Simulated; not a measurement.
# Rb2In2, a composed functional: a self-consistent calculation at fixed positions

Program: an electronic-structure code (development build), plane waves with its own PAW datasets. The cell is a known structure type with other elements put in, at an estimated volume. It was generated, and needn't be a real material.

## Input

Lengths are in Å, energies in eV and positions fractional. Keys for the starting density, mixing and convergence are left out.

```yaml
crystal:
  lattice:
    - [5.462208, 0.0, 0.0]
    - [0.0, 5.462208, 0.0]
    - [0.0, 0.0, 4.674719]
  atoms:
    - { symbol: Rb, position: [0.5, 0.5, 0.0] }
    - { symbol: In, position: [0.0, 0.5, 0.5] }
    - { symbol: In, position: [0.5, 0.0, 0.5] }
    - { symbol: Rb, position: [0.0, 0.0, 0.0] }
kpoints:
  mp_grid: { grid: [4, 4, 4], shift: [0.5, 0.5, 0.5] }
magnetization:
  spin_polarized: false
scf:
  occupations: { method: fermi_dirac }
  lower_state_search: "off"
hamiltonian:
  pseudopotentials: { kind: paw }
  xc: { exchange: { rpw86: 0.55, pbe: 0.45 }, correlation: pbe }
basis:
  ecutwfc: 420
```

## Result

- Free energy: -17823.0152 eV per cell, -4455.7538 eV per atom (its zero depends on the PAW datasets)
- Energy extrapolated to zero smearing: -17822.9739 eV per cell
- Valence electrons: 44
- k-points at the start of the run: 6
- Spin: not polarised

Electrons near each atom are the smooth valence density's integral over a sphere (radii in Å: Rb 1.40, In 1.40). The spheres may overlap, only waves up to 11 Å⁻¹ are summed, and the values aren't ionic charges.

| Atom | Electrons |
|---|---|
| Rb 1 | 7.51 |
| In 2 | 11.38 |
| In 3 | 11.38 |
| Rb 4 | 7.51 |

Long-wave Fourier components of the smooth valence density, as its integral over the cell times exp(-iG·r), in electrons:

| h k l | d, Å | Re | Im |
|---|---|---|---|
| 0 0 1 | 4.675 | -7.87 | 0.00 |
| 1 1 0 | 3.862 | -7.40 | 0.00 |
| 1 -1 0 | 3.862 | -7.40 | 0.00 |
| 1 1 1 | 2.978 | 23.1 | 0.00 |
| 1 1 -1 | 2.978 | 23.1 | 0.00 |
| 1 -1 1 | 2.978 | 23.1 | 0.00 |
| 1 -1 -1 | 2.978 | 23.1 | 0.00 |
| 0 2 0 | 2.731 | 21.0 | 0.00 |
| 2 0 0 | 2.731 | 21.0 | 0.00 |
| 0 2 1 | 2.358 | -6.03 | 0.00 |
| 0 2 -1 | 2.358 | -6.03 | 0.00 |
| 2 0 1 | 2.358 | -6.03 | 0.00 |
| 2 0 -1 | 2.358 | -6.03 | 0.00 |
| 0 0 2 | 2.337 | 17.2 | 0.00 |

This state isn't known to be the ground state.
